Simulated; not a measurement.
# Au2Cu2, PBE: a self-consistent calculation at fixed positions

Program: an electronic-structure code (development build), plane waves with its own PAW datasets. The cell is strained, with displaced atoms. It was generated, and needn't be a real material.

## Input

Lengths are in Å, energies in eV and positions fractional. Keys for the starting density, mixing and convergence are left out.

```yaml
crystal:
  lattice:
    - [5.596632, 0.047164, 0.006802]
    - [0.023582, 2.732716, -0.002561]
    - [0.004458, -0.003357, 3.587983]
  atoms:
    - { symbol: Au, position: [0.984325, 0.012076, 0.013062] }
    - { symbol: Au, position: [0.485768, 0.018713, 0.004151] }
    - { symbol: Cu, position: [0.242244, 0.501478, 0.502826] }
    - { symbol: Cu, position: [0.749159, 0.516654, 0.508122] }
kpoints:
  mp_grid: { grid: [3, 7, 5], shift: [0.0, 0.0, 0.5] }
magnetization:
  spin_polarized: false
scf:
  occupations: { method: fermi_dirac }
  lower_state_search: "off"
hamiltonian:
  pseudopotentials: { kind: paw }
  xc: pbe
basis:
  ecutwfc: 420
```

## Result

- Free energy: -39548.9669 eV per cell, -9887.2417 eV per atom (its zero depends on the PAW datasets)
- Energy extrapolated to zero smearing: -39548.9519 eV per cell
- Valence electrons: 76
- k-points at the start of the run: 53
- Spin: not polarised

Electrons near each atom are the smooth valence density's integral over a sphere (radii in Å: Au 1.40, Cu 1.40). The spheres may overlap, only waves up to 11 Å⁻¹ are summed, and the values aren't ionic charges.

| Atom | Electrons |
|---|---|
| Au 1 | 18.13 |
| Au 2 | 18.10 |
| Cu 3 | 18.78 |
| Cu 4 | 18.79 |

Long-wave Fourier components of the smooth valence density, as its integral over the cell times exp(-iG·r), in electrons:

| h k l | d, Å | Re | Im |
|---|---|---|---|
| 1 0 0 | 5.596 | 0.74 | 0.17 |
| 0 0 1 | 3.588 | -4.52 | -0.37 |
| 1 0 1 | 3.024 | -1.10 | -0.55 |
| 1 0 -1 | 3.017 | -0.26 | 0.75 |
| 2 0 0 | 2.798 | -6.59 | 2.59 |
| 0 1 0 | 2.732 | -6.47 | -0.49 |
| 1 1 0 | 2.472 | -1.83 | 0.54 |
| 1 -1 0 | 2.439 | 0.73 | -0.24 |
| 2 0 1 | 2.209 | 40.7 | 2.67 |
| 2 0 -1 | 2.204 | 40.2 | 6.07 |
| 0 1 -1 | 2.176 | 40.2 | -1.23 |
| 0 1 1 | 2.172 | 39.9 | -4.61 |
| 1 1 -1 | 2.036 | 1.18 | 0.78 |
| 1 1 1 | 2.035 | 1.98 | -0.17 |

This state isn't known to be the ground state.
